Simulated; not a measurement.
# Li4Sn2, r2SCAN: a self-consistent calculation at fixed positions

Program: an electronic-structure code (development build), plane waves with its own PAW datasets. The cell is a known structure type with other elements put in, at an estimated volume. It was generated, and needn't be a real material.

## Input

Lengths are in Å, energies in eV and positions fractional. Keys for the starting density, mixing and convergence are left out.

```yaml
crystal:
  lattice:
    - [4.491573, 0.0, 0.0]
    - [-2.245786, 3.88982, 0.0]
    - [0.0, 0.0, 5.502249]
  atoms:
    - { symbol: Li, position: [0.3333, 0.6667, 0.75] }
    - { symbol: Li, position: [0.6666, 0.3333, 0.25] }
    - { symbol: Sn, position: [0.3333, 0.6667, 0.25] }
    - { symbol: Sn, position: [0.6666, 0.3333, 0.75] }
    - { symbol: Li, position: [0.0, 0.0, 0.0] }
    - { symbol: Li, position: [0.0, 0.0, 0.5] }
kpoints:
  mp_grid: { grid: [5, 5, 3], shift: [0.0, 0.0, 0.5] }
magnetization:
  spin_polarized: false
scf:
  occupations: { method: gaussian, width: 0.0169 }
  lower_state_search: "off"
hamiltonian:
  pseudopotentials: { kind: paw }
  xc: r2scan
basis:
  ecutwfc: 500
```

## Result

- Free energy: -12899.5239 eV per cell, -2149.9206 eV per atom (its zero depends on the PAW datasets)
- Energy extrapolated to zero smearing: -12899.5230 eV per cell
- Valence electrons: 40
- k-points at the start of the run: 18
- Spin: not polarised

Electrons near each atom are the smooth valence density's integral over a sphere (radii in Å: Li 1.40, Sn 1.40). The spheres may overlap, only waves up to 11 Å⁻¹ are summed, and the values aren't ionic charges.

| Atom | Electrons |
|---|---|
| Li 1 | 3.07 |
| Li 2 | 3.07 |
| Sn 3 | 12.34 |
| Sn 4 | 12.34 |
| Li 5 | 2.79 |
| Li 6 | 2.79 |

Long-wave Fourier components of the smooth valence density, as its integral over the cell times exp(-iG·r), in electrons:

| h k l | d, Å | Re | Im |
|---|---|---|---|
| 0 1 0 | 3.890 | -7.77 | 0.00 |
| 1 0 0 | 3.890 | -7.78 | 0.00 |
| 1 -1 0 | 3.890 | -7.78 | 0.00 |
| 0 1 1 | 3.176 | 11.5 | 0.00 |
| 0 1 -1 | 3.176 | -11.5 | 0.00 |
| 1 0 1 | 3.176 | -11.5 | 0.00 |
| 1 0 -1 | 3.176 | 11.5 | 0.00 |
| 1 -1 1 | 3.176 | 11.5 | 0.00 |
| 1 -1 -1 | 3.176 | -11.5 | 0.00 |
| 0 0 2 | 2.751 | -15.1 | 0.00 |
| 0 1 2 | 2.246 | 10.8 | 0.00 |
| 0 1 -2 | 2.246 | 10.8 | 0.00 |
| 1 0 2 | 2.246 | 10.8 | 0.00 |
| 1 0 -2 | 2.246 | 10.8 | 0.00 |

This state isn't known to be the ground state.
